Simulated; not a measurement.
# Se4Ga2Zn, PBE: a self-consistent calculation at fixed positions

Program: an electronic-structure code (development build), plane waves with its own PAW datasets. The cell is a known structure type with other elements put in, at an estimated volume. It was generated, and needn't be a real material.

## Input

Lengths are in Å, energies in eV and positions fractional. Keys for the starting density, mixing and convergence are left out.

```yaml
crystal:
  lattice:
    - [0.0, 5.467911, 0.0]
    - [5.467911, 0.0, 0.0]
    - [2.733955, 2.733955, -5.466953]
  atoms:
    - { symbol: Se, position: [0.35, 0.39, 0.74] }
    - { symbol: Se, position: [0.61, 0.09, 0.26] }
    - { symbol: Se, position: [0.91, 0.87, 0.74] }
    - { symbol: Se, position: [0.13, 0.65, 0.26] }
    - { symbol: Ga, position: [0.75, 0.25, 0.5] }
    - { symbol: Zn, position: [0.0, 0.0, 0.0] }
    - { symbol: Ga, position: [0.5, 0.5, 0.0] }
kpoints:
  mp_grid: { grid: [4, 4, 4], shift: [0.0, 0.0, 0.0] }
magnetization:
  spin_polarized: false
scf:
  occupations: { method: gaussian, width: 0.1061 }
  lower_state_search: "off"
hamiltonian:
  pseudopotentials: { kind: paw }
  xc: pbe
basis:
  ecutwfc: 420
```

## Result

- Free energy: -32765.5423 eV per cell, -4680.7918 eV per atom (its zero depends on the PAW datasets)
- Energy extrapolated to zero smearing: -32765.5423 eV per cell
- Valence electrons: 102
- k-points at the start of the run: 14
- Spin: not polarised

Electrons near each atom are the smooth valence density's integral over a sphere (radii in Å: Se 1.40, Ga 1.40, Zn 1.40). The spheres may overlap, only waves up to 11 Å⁻¹ are summed, and the values aren't ionic charges.

| Atom | Electrons |
|---|---|
| Se 1 | 15.13 |
| Se 2 | 15.13 |
| Se 3 | 15.13 |
| Se 4 | 15.13 |
| Ga 5 | 12.09 |
| Zn 6 | 11.70 |
| Ga 7 | 12.11 |

Long-wave Fourier components of the smooth valence density, as its integral over the cell times exp(-iG·r), in electrons:

| h k l | d, Å | Re | Im |
|---|---|---|---|
| 0 0 1 | 5.467 | 6.98 | 0.00 |
| 0 1 1 | 4.891 | 1.58 | 5.97 |
| 1 0 1 | 4.891 | 1.58 | -5.97 |
| 0 1 0 | 4.891 | 1.58 | -5.97 |
| 1 0 0 | 4.891 | 1.58 | 5.97 |
| 1 1 1 | 3.866 | 8.77 | 0.00 |
| 1 -1 0 | 3.866 | 8.77 | 0.00 |
| 1 -1 1 | 3.157 | 27.3 | 44.1 |
| 1 -1 -1 | 3.157 | 27.3 | -44.1 |
| 1 1 0 | 3.157 | 27.3 | 44.1 |
| 1 1 2 | 3.157 | 27.3 | -44.1 |
| 0 1 2 | 3.033 | -2.67 | -12.4 |
| 0 1 -1 | 3.033 | -2.67 | 12.4 |
| 1 0 2 | 3.033 | -2.67 | 12.4 |

This state isn't known to be the ground state.
